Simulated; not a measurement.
# Bi2GaDyO4, PBE: a self-consistent calculation at fixed positions

Program: an electronic-structure code (development build), plane waves with its own PAW datasets. The cell is a known structure type with other elements put in, at an estimated volume. It was generated, and needn't be a real material.

## Input

Lengths are in Å, energies in eV and positions fractional. Keys for the starting density, mixing and convergence are left out.

```yaml
crystal:
  lattice:
    - [3.7437316, 0.0, 0.0]
    - [0.0, 3.7437316, 0.0]
    - [0.0, 0.0, 9.16499759]
  atoms:
    - { symbol: Bi, position: [0.5, 0.5, 0.7409] }
    - { symbol: Bi, position: [0.5, 0.5, 0.2591] }
    - { symbol: Ga, position: [0.0, 0.0, 0.5] }
    - { symbol: Dy, position: [0.0, 0.0, 0.0] }
    - { symbol: O, position: [0.5, 0.0, 0.857] }
    - { symbol: O, position: [0.0, 0.5, 0.857] }
    - { symbol: O, position: [0.5, 0.0, 0.143] }
    - { symbol: O, position: [0.0, 0.5, 0.143] }
kpoints:
  mp_grid: { grid: [5, 5, 2], shift: [0.5, 0.5, 0.5] }
magnetization:
  spin_polarized: true
scf:
  occupations: { method: fermi_dirac, width: 0.0706 }
hamiltonian:
  pseudopotentials: { kind: paw }
  xc: pbe
basis:
  ecutwfc: 420
```

## Result

- Free energy: -41452.1881 eV per cell, -5181.5235 eV per atom (its zero depends on the PAW datasets)
- Energy extrapolated to zero smearing: -41452.0972 eV per cell
- Valence electrons: 87
- k-points at the start of the run: 25 (the crystal's symmetry wasn't imposed)
- Spin: collinear
- Total spin moment of the cell: about 4.4 μB

Electrons near each atom are the smooth valence density's integral over a sphere (radii in Å: Bi 1.40, Ga 1.40, Dy 1.40, O 0.95). The spheres may overlap, only waves up to 11 Å⁻¹ are summed, and the values aren't ionic charges. The spin moments are the program's own, from other spheres that don't overlap.

| Atom | Electrons | Spin moment, μB |
|---|---|---|
| Bi 1 | 12.93 | -0.02 |
| Bi 2 | 12.93 | -0.02 |
| Ga 3 | 11.70 | -0.21 |
| Dy 4 | 18.11 | 4.83 |
| O 5 | 5.79 | 0.00 |
| O 6 | 5.79 | 0.00 |
| O 7 | 5.79 | 0.00 |
| O 8 | 5.79 | 0.00 |

Long-wave Fourier components of the smooth valence density, as its integral over the cell times exp(-iG·r), in electrons:

| h k l | d, Å | Re | Im |
|---|---|---|---|
| 0 0 1 | 9.165 | 19.3 | 0.00 |
| 0 0 2 | 4.582 | 0.24 | 0.00 |
| 0 1 0 | 3.744 | 5.44 | 0.00 |
| 1 0 0 | 3.744 | 5.44 | 0.00 |
| 0 1 1 | 3.466 | 5.31 | 0.00 |
| 0 1 -1 | 3.466 | 5.31 | 0.00 |
| 1 0 1 | 3.466 | 5.31 | 0.00 |
| 1 0 -1 | 3.466 | 5.31 | 0.00 |
| 0 0 3 | 3.055 | -10.0 | 0.00 |
| 0 1 2 | 2.899 | 36.2 | 0.00 |
| 0 1 -2 | 2.899 | 36.2 | 0.00 |
| 1 0 2 | 2.899 | 36.2 | 0.00 |
| 1 0 -2 | 2.899 | 36.2 | 0.00 |
| 1 1 0 | 2.647 | 16.8 | 0.00 |

This state isn't known to be the ground state. An open f shell has many self-consistent states, and a run often ends in a higher one.
